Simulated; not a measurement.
# O6Cr2, a composed functional: a self-consistent calculation at fixed positions

Program: an electronic-structure code (development build), plane waves with its own PAW datasets. The cell is strained, with displaced atoms. It was generated, and needn't be a real material.

## Input

Lengths are in Å, energies in eV and positions fractional. Keys for the starting density, mixing and convergence are left out.

```yaml
crystal:
  lattice:
    - [2.26715131, 4.15994737, 0.02301345]
    - [2.38181463, -4.2241197, 0.0108555]
    - [-0.04061587, -0.00815977, -5.73847169]
  atoms:
    - { symbol: O, position: [0.15985279, 0.44230043, 0.75946549] }
    - { symbol: O, position: [0.42307724, 0.12915932, 0.23455124] }
    - { symbol: Cr, position: [0.9218093, 0.11938624, 0.73888882] }
    - { symbol: Cr, position: [0.07214052, 0.89839348, 0.25601592] }
    - { symbol: O, position: [0.88312621, 0.86001302, 0.99164641] }
    - { symbol: O, position: [0.88816171, 0.88765352, 0.48360343] }
    - { symbol: O, position: [0.65249444, 0.19744792, 0.75019597] }
    - { symbol: O, position: [0.19345895, 0.64061514, 0.2533102] }
kpoints:
  mp_grid: { grid: [3, 3, 2], shift: [0, 0, 0] }
magnetization:
  spin_polarized: false
scf:
  occupations: { method: fermi_dirac }
hamiltonian:
  pseudopotentials: { kind: paw }
  xc:
    exchange: pbe
    correlation: pbe
    exx: { coeff: 0.155, omega: 0.332 }
basis:
  ecutwfc: 420
```

## Result

The hybrid ran on the mesh above. Its free energy and density were then corrected to a 5×5×3 mesh, by adding the change that a PBE run showed between the two meshes.

- Free energy: -10149.0330 eV per cell, -1268.6291 eV per atom (its zero depends on the PAW datasets)
- Valence electrons: 64
- k-points at the start of the run: 10
- Spin: not polarised

Electrons near each atom are the smooth valence density's integral over a sphere (radii in Å: O 0.95, Cr 1.40). The spheres may overlap, only waves up to 11 Å⁻¹ are summed, and the values aren't ionic charges.

| Atom | Electrons |
|---|---|
| O 1 | 6.20 |
| O 2 | 5.98 |
| Cr 3 | 17.69 |
| Cr 4 | 18.04 |
| O 5 | 5.74 |
| O 6 | 5.95 |
| O 7 | 5.80 |
| O 8 | 5.66 |

Long-wave Fourier components of the smooth valence density, as its integral over the cell times exp(-iG·r), in electrons:

| h k l | d, Å | Re | Im |
|---|---|---|---|
| 0 0 1 | 5.738 | -0.45 | -0.44 |
| 1 -1 0 | 4.191 | 6.46 | 0.16 |
| 0 1 0 | 4.113 | 20.8 | 0.10 |
| 1 0 0 | 4.018 | 23.7 | -0.14 |
| 1 -1 -1 | 3.389 | 23.7 | 0.10 |
| 1 -1 1 | 3.379 | -24.6 | -2.48 |
| 0 1 -1 | 3.361 | -20.2 | 4.30 |
| 0 1 1 | 3.325 | 17.7 | -3.60 |
| 1 0 -1 | 3.313 | 13.9 | -2.28 |
| 1 0 1 | 3.270 | -16.4 | 1.52 |
| 0 0 2 | 2.869 | -26.1 | 0.68 |
| 1 -2 0 | 2.424 | 4.59 | -14.8 |
| 1 -1 -2 | 2.371 | 9.63 | -2.31 |
| 2 -1 0 | 2.366 | 9.27 | 11.6 |

This state isn't known to be the ground state.
